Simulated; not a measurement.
# CaMgC2O6, a composed functional: a self-consistent calculation at fixed positions

Program: an electronic-structure code (development build), plane waves with its own PAW datasets. The cell matches entry 1200014 of the Crystallography Open Database, at 0.999 times its volume per atom.

## Input

Lengths are in Å, energies in eV and positions fractional. Keys for the starting density, mixing and convergence are left out.

```yaml
crystal:
  lattice:
    - [2.405429, 4.166322, 0.0]
    - [-2.405429, 4.166322, 0.0]
    - [-2.405429, 1.388771, 5.338734]
  atoms:
    - { symbol: Ca, position: [0.0, 0.0, 0.0] }
    - { symbol: Mg, position: [0.5, 0.0, 0.5] }
    - { symbol: C, position: [0.2429, 0.5142, 0.7287] }
    - { symbol: C, position: [0.7571, 0.4858, 0.2713] }
    - { symbol: O, position: [0.4924, 0.2294, 0.7317] }
    - { symbol: O, position: [0.2782, 0.7607, 0.7317] }
    - { symbol: O, position: [0.9611, 0.5465, 0.7317] }
    - { symbol: O, position: [0.5076, 0.7706, 0.2683] }
    - { symbol: O, position: [0.7218, 0.2393, 0.2683] }
    - { symbol: O, position: [0.0389, 0.4535, 0.2683] }
kpoints:
  mp_grid: { grid: [3, 3, 2], shift: [0, 0, 0] }
magnetization:
  spin_polarized: false
scf:
  occupations: { method: methfessel_paxton, width: 0.1207 }
hamiltonian:
  pseudopotentials: { kind: paw }
  xc:
    exchange: pbe
    correlation: pbe
    exx: { coeff: 0.399, omega: 0.265 }
basis:
  ecutwfc: 420
```

## Result

The hybrid ran on the mesh above. Its free energy and density were then corrected to a 5×5×4 mesh, by adding the change that a PBE run showed between the two meshes.

- Free energy: -7654.1654 eV per cell, -765.4165 eV per atom (its zero depends on the PAW datasets)
- Valence electrons: 64
- k-points at the start of the run: 10
- Spin: not polarised

Electrons near each atom are the smooth valence density's integral over a sphere (radii in Å: Ca 1.40, Mg 1.40, C 1.06, O 0.95). The spheres may overlap, only waves up to 11 Å⁻¹ are summed, and the values aren't ionic charges.

| Atom | Electrons |
|---|---|
| Ca 1 | 8.46 |
| Mg 2 | 9.51 |
| C 3 | 5.94 |
| C 4 | 5.94 |
| O 5 | 6.05 |
| O 6 | 6.05 |
| O 7 | 6.05 |
| O 8 | 6.05 |
| O 9 | 6.05 |
| O 10 | 6.05 |

Long-wave Fourier components of the smooth valence density, as its integral over the cell times exp(-iG·r), in electrons:

| h k l | d, Å | Re | Im |
|---|---|---|---|
| 0 0 1 | 5.339 | -5.38 | 0.00 |
| 1 1 0 | 4.032 | -2.94 | 0.00 |
| 0 1 1 | 4.032 | -2.94 | 0.00 |
| 1 0 0 | 4.032 | -2.94 | 0.00 |
| 0 1 0 | 3.696 | 1.81 | 0.00 |
| 1 0 -1 | 3.696 | 1.81 | 0.00 |
| 1 1 1 | 3.696 | 1.81 | 0.00 |
| 0 1 2 | 2.887 | 23.2 | 0.00 |
| 1 0 1 | 2.887 | 23.2 | 0.00 |
| 1 1 -1 | 2.887 | 23.2 | 0.00 |
| 0 0 2 | 2.669 | -16.0 | 0.00 |
| 0 1 -1 | 2.539 | 1.97 | 0.00 |
| 1 0 -2 | 2.539 | 1.97 | 0.00 |
| 1 1 2 | 2.539 | 1.97 | 0.00 |

This state isn't known to be the ground state.
